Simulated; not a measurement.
# Ga4Cl4Te4, PBE: a self-consistent calculation at fixed positions

Program: an electronic-structure code (development build), plane waves with its own PAW datasets. The cell matches entry 7221395 of the Crystallography Open Database, at 1.038 times its volume per atom.

## Input

Lengths are in Å, energies in eV and positions fractional. Keys for the starting density, mixing and convergence are left out.

```yaml
crystal:
  lattice:
    - [5.925913, 0.0, 0.0]
    - [0.0, 14.64871, 0.0]
    - [0.0, 0.0, 4.133557]
  atoms:
    - { symbol: Ga, position: [0.0208, 0.3135, 0.0] }
    - { symbol: Ga, position: [0.9792, 0.6865, 0.0] }
    - { symbol: Ga, position: [0.5208, 0.1865, 0.5] }
    - { symbol: Ga, position: [0.4792, 0.8135, 0.5] }
    - { symbol: Cl, position: [0.2636, 0.428, 0.0] }
    - { symbol: Cl, position: [0.7364, 0.572, 0.0] }
    - { symbol: Cl, position: [0.7636, 0.072, 0.5] }
    - { symbol: Cl, position: [0.2364, 0.928, 0.5] }
    - { symbol: Te, position: [0.245, 0.1563, 0.0] }
    - { symbol: Te, position: [0.755, 0.8437, 0.0] }
    - { symbol: Te, position: [0.745, 0.3437, 0.5] }
    - { symbol: Te, position: [0.255, 0.6563, 0.5] }
kpoints:
  mp_grid: { grid: [3, 2, 4], shift: [0.5, 0.0, 0.0] }
magnetization:
  spin_polarized: false
scf:
  occupations: { method: fermi_dirac }
  lower_state_search: "off"
hamiltonian:
  pseudopotentials: { kind: paw }
  xc: pbe
basis:
  ecutwfc: 420
```

## Result

- Free energy: -47378.4410 eV per cell, -3948.2034 eV per atom (its zero depends on the PAW datasets)
- Energy extrapolated to zero smearing: -47378.4410 eV per cell
- Valence electrons: 144
- k-points at the start of the run: 12
- Spin: not polarised

Electrons near each atom are the smooth valence density's integral over a sphere (radii in Å: Ga 1.40, Cl 1.28, Te 1.40). The spheres may overlap, only waves up to 11 Å⁻¹ are summed, and the values aren't ionic charges.

| Atom | Electrons |
|---|---|
| Ga 1 | 12.09 |
| Ga 2 | 12.09 |
| Ga 3 | 12.09 |
| Ga 4 | 12.09 |
| Cl 5 | 6.21 |
| Cl 6 | 6.21 |
| Cl 7 | 6.21 |
| Cl 8 | 6.21 |
| Te 9 | 14.13 |
| Te 10 | 14.13 |
| Te 11 | 14.13 |
| Te 12 | 14.13 |

Long-wave Fourier components of the smooth valence density, as its integral over the cell times exp(-iG·r), in electrons:

| h k l | d, Å | Re | Im |
|---|---|---|---|
| 0 2 0 | 7.324 | -39.8 | 0.00 |
| 1 1 0 | 5.493 | -14.7 | 0.00 |
| 1 -1 0 | 5.493 | -14.7 | 0.00 |
| 1 2 0 | 4.607 | -25.1 | 0.00 |
| 1 -2 0 | 4.607 | 25.1 | 0.00 |
| 0 1 1 | 3.978 | -7.41 | 0.00 |
| 0 1 -1 | 3.978 | -7.41 | 0.00 |
| 1 3 0 | 3.768 | 35.9 | 0.00 |
| 1 -3 0 | 3.768 | 35.9 | 0.00 |
| 0 4 0 | 3.662 | -35.8 | 0.00 |
| 1 0 1 | 3.390 | 38.0 | 0.00 |
| 1 0 -1 | 3.390 | 38.0 | 0.00 |
| 1 1 1 | 3.303 | -45.3 | 0.00 |
| 1 1 -1 | 3.303 | -45.3 | 0.00 |

This state isn't known to be the ground state.
